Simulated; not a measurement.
# Bi2O2I2, PBE: a self-consistent calculation at fixed positions

Program: an electronic-structure code (development build), plane waves with its own PAW datasets. The cell matches entry 1010422 of the Crystallography Open Database, at 0.989 times its volume per atom.

## Input

Lengths are in Å, energies in eV and positions fractional. Keys for the starting density, mixing and convergence are left out.

```yaml
crystal:
  lattice:
    - [4.075354, 0.0, 0.0]
    - [0.0, 4.075354, 0.0]
    - [0.0, 0.0, 7.184182]
  atoms:
    - { symbol: Bi, position: [0.0, 0.5, 0.132] }
    - { symbol: Bi, position: [0.5, 0.0, 0.868] }
    - { symbol: O, position: [0.0, 0.0, 0.0] }
    - { symbol: O, position: [0.5, 0.5, 0.0] }
    - { symbol: I, position: [0.0, 0.5, 0.667] }
    - { symbol: I, position: [0.5, 0.0, 0.333] }
kpoints:
  mp_grid: { grid: [5, 5, 3], shift: [0.5, 0.5, 0.0] }
magnetization:
  spin_polarized: false
scf:
  occupations: { method: fermi_dirac }
  lower_state_search: "off"
hamiltonian:
  pseudopotentials: { kind: paw }
  xc: pbe
basis:
  ecutwfc: 420
```

## Result

- Free energy: -40952.3021 eV per cell, -6825.3837 eV per atom (its zero depends on the PAW datasets)
- Energy extrapolated to zero smearing: -40952.3018 eV per cell
- Valence electrons: 76
- k-points at the start of the run: 12
- Spin: not polarised

Electrons near each atom are the smooth valence density's integral over a sphere (radii in Å: Bi 1.40, O 0.95, I 1.40). The spheres may overlap, only waves up to 11 Å⁻¹ are summed, and the values aren't ionic charges.

| Atom | Electrons |
|---|---|
| Bi 1 | 12.80 |
| Bi 2 | 12.80 |
| O 3 | 5.75 |
| O 4 | 5.75 |
| I 5 | 15.20 |
| I 6 | 15.20 |

Long-wave Fourier components of the smooth valence density, as its integral over the cell times exp(-iG·r), in electrons:

| h k l | d, Å | Re | Im |
|---|---|---|---|
| 0 0 1 | 7.184 | 13.7 | 0.00 |
| 0 0 2 | 3.592 | -3.68 | 0.00 |
| 0 1 1 | 3.545 | 0.00 | -6.53 |
| 0 1 -1 | 3.545 | 0.00 | 6.53 |
| 1 0 1 | 3.545 | 0.00 | 6.53 |
| 1 0 -1 | 3.545 | 0.00 | -6.53 |
| 1 1 0 | 2.882 | -25.8 | 0.00 |
| 1 -1 0 | 2.882 | -25.8 | 0.00 |
| 0 1 2 | 2.695 | 0.00 | 29.7 |
| 0 1 -2 | 2.695 | 0.00 | -29.7 |
| 1 0 2 | 2.695 | 0.00 | -29.7 |
| 1 0 -2 | 2.695 | 0.00 | 29.7 |
| 1 1 1 | 2.675 | 8.08 | 0.00 |
| 1 1 -1 | 2.675 | 8.08 | 0.00 |

This state isn't known to be the ground state.
